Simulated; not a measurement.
# Si16C15Be, PBE: a self-consistent calculation at fixed positions

Program: an electronic-structure code (development build), plane waves with its own PAW datasets. The cell is a crystal's, with a point defect. It was generated, and needn't be a real material.

## Input

Lengths are in Å, energies in eV and positions fractional. Keys for the starting density, mixing and convergence are left out.

```yaml
crystal:
  lattice:
    - [6.12865085, 0.0, 0.0]
    - [-3.06432542, 5.30756733, 0.0]
    - [0.0, 0.0, 9.89777112]
  atoms:
    - { symbol: Si, position: [0.166666667, 0.833333333, 0.0] }
    - { symbol: Si, position: [0.166666667, 0.833333333, 0.5] }
    - { symbol: Si, position: [0.164660677, 0.332330338, 0.999635913] }
    - { symbol: Si, position: [0.166666667, 0.333333333, 0.5] }
    - { symbol: Si, position: [0.667669662, 0.835339323, 0.999635913] }
    - { symbol: Si, position: [0.666666667, 0.833333333, 0.5] }
    - { symbol: Si, position: [0.667669662, 0.332330338, 0.999635913] }
    - { symbol: Si, position: [0.666666667, 0.333333333, 0.5] }
    - { symbol: Si, position: [0.333333333, 0.666666667, 0.25] }
    - { symbol: Si, position: [0.333333333, 0.666666667, 0.75] }
    - { symbol: Si, position: [0.333333333, 0.166666667, 0.25] }
    - { symbol: Si, position: [0.333333333, 0.166666667, 0.75] }
    - { symbol: Si, position: [0.833333333, 0.666666667, 0.25] }
    - { symbol: Si, position: [0.833333333, 0.666666667, 0.75] }
    - { symbol: Si, position: [0.833333333, 0.166666667, 0.25] }
    - { symbol: Si, position: [0.833333333, 0.166666667, 0.751135635] }
    - { symbol: C, position: [0.166666667, 0.833333333, 0.1895] }
    - { symbol: C, position: [0.166666667, 0.833333333, 0.6895] }
    - { symbol: C, position: [0.166666667, 0.333333333, 0.1895] }
    - { symbol: C, position: [0.166666667, 0.333333333, 0.6895] }
    - { symbol: C, position: [0.666666667, 0.833333333, 0.1895] }
    - { symbol: C, position: [0.666666667, 0.833333333, 0.6895] }
    - { symbol: C, position: [0.666666667, 0.333333333, 0.1895] }
    - { symbol: C, position: [0.666666667, 0.333333333, 0.6895] }
    - { symbol: C, position: [0.333333333, 0.666666667, 0.4395] }
    - { symbol: C, position: [0.333333333, 0.666666667, 0.9395] }
    - { symbol: C, position: [0.333333333, 0.166666667, 0.4395] }
    - { symbol: C, position: [0.333333333, 0.166666667, 0.9395] }
    - { symbol: C, position: [0.833333333, 0.666666667, 0.4395] }
    - { symbol: C, position: [0.833333333, 0.666666667, 0.9395] }
    - { symbol: C, position: [0.833333333, 0.166666667, 0.4395] }
    - { symbol: Be, position: [0.833333333, 0.166666667, 0.9395], spin: 2.0 }
kpoints:
  mp_grid: { grid: [4, 4, 2], shift: [0.0, 0.0, 0.0] }
magnetization:
  spin_polarized: true
scf:
  occupations: { method: fermi_dirac }
hamiltonian:
  pseudopotentials: { kind: paw }
  xc: pbe
basis:
  ecutwfc: 420
```

## Result

- Free energy: -14029.2958 eV per cell, -438.4155 eV per atom (its zero depends on the PAW datasets)
- Energy extrapolated to zero smearing: -14029.2244 eV per cell
- Valence electrons: 126
- k-points at the start of the run: 8
- Spin: collinear, with every site's spin moment under 0.01 μB

Electrons near each atom are the smooth valence density's integral over a sphere (radii in Å: Si 1.40, C 1.06, Be 1.31). The spheres may overlap, only waves up to 11 Å⁻¹ are summed, and the values aren't ionic charges.

| Atom | Electrons |
|---|---|
| Si 1 | 4.63 |
| Si 2 | 4.64 |
| Si 3 | 4.51 |
| Si 4 | 4.64 |
| Si 5 | 4.51 |
| Si 6 | 4.64 |
| Si 7 | 4.51 |
| Si 8 | 4.64 |
| Si 9 | 4.64 |
| Si 10 | 4.64 |
| Si 11 | 4.64 |
| Si 12 | 4.64 |
| Si 13 | 4.64 |
| Si 14 | 4.64 |
| Si 15 | 4.64 |
| Si 16 | 4.54 |
| C 17 | 4.31 |
| C 18 | 4.31 |
| C 19 | 4.30 |
| C 20 | 4.30 |
| C 21 | 4.30 |
| C 22 | 4.30 |
| C 23 | 4.30 |
| C 24 | 4.30 |
| C 25 | 4.31 |
| C 26 | 4.28 |
| C 27 | 4.31 |
| C 28 | 4.28 |
| C 29 | 4.31 |
| C 30 | 4.28 |
| C 31 | 4.32 |
| Be 32 | 3.66 |

Long-wave Fourier components of the smooth valence density, as its integral over the cell times exp(-iG·r), in electrons:

| h k l | d, Å | Re | Im |
|---|---|---|---|
| 0 0 1 | 9.898 | -1.77 | -0.69 |
| 0 1 0 | 5.308 | -0.86 | 1.53 |
| 1 0 0 | 5.308 | -0.86 | -1.53 |
| 1 -1 0 | 5.308 | 0.86 | -1.53 |
| 0 0 2 | 4.949 | -1.32 | -1.20 |
| 1 0 1 | 4.678 | -0.22 | -1.72 |
| 1 0 -1 | 4.678 | -1.34 | -1.07 |
| 0 1 1 | 4.678 | -1.34 | 1.07 |
| 0 1 -1 | 4.678 | -0.22 | 1.72 |
| 1 -1 1 | 4.678 | 1.34 | -1.07 |
| 1 -1 -1 | 4.678 | 0.22 | -1.72 |
| 0 1 2 | 3.620 | -1.58 | 0.48 |
| 0 1 -2 | 3.620 | 0.40 | 1.63 |
| 1 0 2 | 3.620 | 0.40 | -1.63 |

This state isn't known to be the ground state.
